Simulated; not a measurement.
# SbF6Rb2, r2SCAN: a self-consistent calculation at fixed positions

Program: an electronic-structure code (development build), plane waves with its own PAW datasets. The cell is a known structure type with other elements put in, then strained and with its atoms displaced. It was generated, and needn't be a real material.

## Input

Lengths are in Å, energies in eV and positions fractional. Keys for the starting density, mixing and convergence are left out.

```yaml
crystal:
  lattice:
    - [-0.125943, 4.520469, 4.53609]
    - [4.468006, 0.000119, 4.410029]
    - [4.395679, 4.32208, 0.072447]
  atoms:
    - { symbol: Sb, position: [0.998901, 0.004427, 0.005177] }
    - { symbol: F, position: [0.756743, 0.238548, 0.234912] }
    - { symbol: F, position: [0.244466, 0.762823, 0.229061] }
    - { symbol: F, position: [0.231519, 0.775895, 0.755149] }
    - { symbol: F, position: [0.756038, 0.237541, 0.772562] }
    - { symbol: F, position: [0.246417, 0.236126, 0.756484] }
    - { symbol: F, position: [0.762325, 0.760297, 0.237019] }
    - { symbol: Rb, position: [0.252342, 0.249969, 0.248032] }
    - { symbol: Rb, position: [0.760563, 0.737229, 0.75022] }
kpoints:
  mp_grid: { grid: [4, 4, 4], shift: [0.5, 0.5, 0.5] }
magnetization:
  spin_polarized: false
scf:
  occupations: { method: fermi_dirac }
  lower_state_search: "off"
hamiltonian:
  pseudopotentials: { kind: paw }
  xc: r2scan
basis:
  ecutwfc: 500
```

## Result

- Free energy: -17920.0045 eV per cell, -1991.1116 eV per atom (its zero depends on the PAW datasets)
- Energy extrapolated to zero smearing: -17919.9464 eV per cell
- Valence electrons: 75
- k-points at the start of the run: 32
- Spin: not polarised

Electrons near each atom are the smooth valence density's integral over a sphere (radii in Å: Sb 1.40, F 0.96, Rb 1.40). The spheres may overlap, only waves up to 11 Å⁻¹ are summed, and the values aren't ionic charges.

| Atom | Electrons |
|---|---|
| Sb 1 | 13.04 |
| F 2 | 6.69 |
| F 3 | 6.69 |
| F 4 | 6.67 |
| F 5 | 6.68 |
| F 6 | 6.68 |
| F 7 | 6.68 |
| Rb 8 | 7.44 |
| Rb 9 | 7.44 |

Long-wave Fourier components of the smooth valence density, as its integral over the cell times exp(-iG·r), in electrons:

| h k l | d, Å | Re | Im |
|---|---|---|---|
| 1 0 0 | 5.313 | 14.3 | 0.08 |
| 1 1 1 | 5.118 | 15.1 | -0.56 |
| 0 1 0 | 5.114 | 14.7 | -0.39 |
| 0 0 1 | 5.005 | 15.0 | -0.31 |
| 0 1 1 | 4.491 | 11.9 | -0.71 |
| 1 1 0 | 4.433 | 11.8 | -0.16 |
| 1 0 1 | 4.415 | 11.9 | 1.00 |
| 1 -1 0 | 3.220 | 7.09 | -1.78 |
| 2 1 1 | 3.200 | 6.90 | 0.30 |
| 1 0 -1 | 3.172 | 6.78 | 0.46 |
| 1 2 1 | 3.139 | 6.88 | -0.35 |
| 1 1 2 | 3.081 | 6.79 | -0.85 |
| 0 1 -1 | 3.061 | 6.59 | -0.46 |
| 1 -1 -1 | 2.754 | 5.13 | 0.42 |

This state isn't known to be the ground state.
